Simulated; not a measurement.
# O4IPrBi2, PBE: a self-consistent calculation at fixed positions

Program: an electronic-structure code (development build), plane waves with its own PAW datasets. The cell matches entry 1526535 of the Crystallography Open Database, at 1.019 times its volume per atom.

## Input

Lengths are in Å, energies in eV and positions fractional. Keys for the starting density, mixing and convergence are left out.

```yaml
crystal:
  lattice:
    - [3.994217, 0.0, 0.0]
    - [0.0, 3.994217, 0.0]
    - [0.0, 0.0, 9.680115]
  atoms:
    - { symbol: O, position: [0.5, 0.0, 0.85] }
    - { symbol: O, position: [0.0, 0.5, 0.85] }
    - { symbol: O, position: [0.5, 0.0, 0.15] }
    - { symbol: O, position: [0.0, 0.5, 0.15] }
    - { symbol: I, position: [0.0, 0.0, 0.5] }
    - { symbol: Pr, position: [0.0, 0.0, 0.0] }
    - { symbol: Bi, position: [0.5, 0.5, 0.7365] }
    - { symbol: Bi, position: [0.5, 0.5, 0.2635] }
kpoints:
  mp_grid: { grid: [5, 5, 2], shift: [0.5, 0.5, 0.0] }
magnetization:
  spin_polarized: false
scf:
  occupations: { method: fermi_dirac }
  lower_state_search: "off"
hamiltonian:
  pseudopotentials: { kind: paw }
  xc: pbe
basis:
  ecutwfc: 420
```

## Result

- Free energy: -41514.6708 eV per cell, -5189.3338 eV per atom (its zero depends on the PAW datasets)
- Energy extrapolated to zero smearing: -41514.4228 eV per cell
- Valence electrons: 84
- k-points at the start of the run: 12
- Spin: not polarised

Electrons near each atom are the smooth valence density's integral over a sphere (radii in Å: O 0.95, I 1.40, Pr 1.40, Bi 1.40). The spheres may overlap, only waves up to 11 Å⁻¹ are summed, and the values aren't ionic charges.

| Atom | Electrons |
|---|---|
| O 1 | 5.65 |
| O 2 | 5.65 |
| O 3 | 5.65 |
| O 4 | 5.65 |
| I 5 | 15.12 |
| Pr 6 | 10.40 |
| Bi 7 | 12.67 |
| Bi 8 | 12.67 |

Long-wave Fourier components of the smooth valence density, as its integral over the cell times exp(-iG·r), in electrons:

| h k l | d, Å | Re | Im |
|---|---|---|---|
| 0 0 1 | 9.680 | 7.15 | 0.00 |
| 0 0 2 | 4.840 | -6.14 | 0.00 |
| 0 1 0 | 3.994 | 0.33 | 0.00 |
| 1 0 0 | 3.994 | 0.33 | 0.00 |
| 0 1 1 | 3.692 | -2.92 | 0.00 |
| 0 1 -1 | 3.692 | -2.92 | 0.00 |
| 1 0 1 | 3.692 | -2.92 | 0.00 |
| 1 0 -1 | 3.692 | -2.92 | 0.00 |
| 0 0 3 | 3.227 | -18.3 | 0.00 |
| 0 1 2 | 3.081 | 32.0 | 0.00 |
| 0 1 -2 | 3.081 | 32.0 | 0.00 |
| 1 0 2 | 3.081 | 32.0 | 0.00 |
| 1 0 -2 | 3.081 | 32.0 | 0.00 |
| 1 1 0 | 2.824 | 12.0 | 0.00 |

This state isn't known to be the ground state.
